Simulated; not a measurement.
# Cs2Ni2Cl6, r2SCAN: a self-consistent calculation at fixed positions

Program: an electronic-structure code (development build), plane waves with its own PAW datasets. The cell is strained, with displaced atoms. It was generated, and needn't be a real material.

## Input

Lengths are in Å, energies in eV and positions fractional. Keys for the starting density, mixing and convergence are left out.

```yaml
crystal:
  lattice:
    - [7.338334, -0.008132, 0.028535]
    - [-3.676209, 6.419862, -0.126239]
    - [0.023653, -0.107171, 6.256184]
  atoms:
    - { symbol: Cs, position: [0.340016, 0.668696, 0.762097] }
    - { symbol: Cs, position: [0.685373, 0.338552, 0.261005] }
    - { symbol: Ni, position: [0.99659, 0.989961, 0.998075] }
    - { symbol: Ni, position: [0.996531, 0.999159, 0.49982] }
    - { symbol: Cl, position: [0.146123, 0.308841, 0.249812] }
    - { symbol: Cl, position: [0.837259, 0.146347, 0.756997] }
    - { symbol: Cl, position: [0.688425, 0.851178, 0.246866] }
    - { symbol: Cl, position: [0.850465, 0.693844, 0.754311] }
    - { symbol: Cl, position: [0.16228, 0.846005, 0.250909] }
    - { symbol: Cl, position: [0.312303, 0.16342, 0.755416] }
kpoints:
  mp_grid: { grid: [3, 3, 3], shift: [0.0, 0.5, 0.0] }
magnetization:
  spin_polarized: false
scf:
  occupations: { method: fermi_dirac }
  lower_state_search: "off"
hamiltonian:
  pseudopotentials: { kind: paw }
  xc: r2scan
basis:
  ecutwfc: 500
```

## Result

- Free energy: -29576.3642 eV per cell, -2957.6364 eV per atom (its zero depends on the PAW datasets)
- Energy extrapolated to zero smearing: -29576.1389 eV per cell
- Valence electrons: 96
- k-points at the start of the run: 14
- Spin: not polarised

Electrons near each atom are the smooth valence density's integral over a sphere (radii in Å: Cs 1.40, Ni 1.38, Cl 1.28). The spheres may overlap, only waves up to 11 Å⁻¹ are summed, and the values aren't ionic charges.

| Atom | Electrons |
|---|---|
| Cs 1 | 6.66 |
| Cs 2 | 6.66 |
| Ni 3 | 17.08 |
| Ni 4 | 17.03 |
| Cl 5 | 6.18 |
| Cl 6 | 6.19 |
| Cl 7 | 6.19 |
| Cl 8 | 6.20 |
| Cl 9 | 6.18 |
| Cl 10 | 6.18 |

Long-wave Fourier components of the smooth valence density, as its integral over the cell times exp(-iG·r), in electrons:

| h k l | d, Å | Re | Im |
|---|---|---|---|
| 0 1 0 | 6.413 | 36.0 | 1.17 |
| 1 -1 0 | 6.375 | 34.8 | 0.52 |
| 1 0 0 | 6.364 | 35.9 | 1.29 |
| 0 0 1 | 6.253 | 0.77 | 0.16 |
| 0 1 -1 | 4.556 | 1.95 | 1.14 |
| 1 -1 1 | 4.518 | -0.98 | 1.27 |
| 1 0 -1 | 4.484 | -1.66 | 0.29 |
| 1 0 1 | 4.437 | 1.64 | -1.11 |
| 1 -1 -1 | 4.412 | 1.25 | -1.61 |
| 0 1 1 | 4.402 | -1.48 | 1.67 |
| 1 -2 0 | 3.697 | 28.9 | -0.70 |
| 1 1 0 | 3.691 | 29.0 | 1.41 |
| 2 -1 0 | 3.669 | 28.7 | -0.78 |
| 1 -2 1 | 3.231 | -0.42 | -1.27 |

This state isn't known to be the ground state.
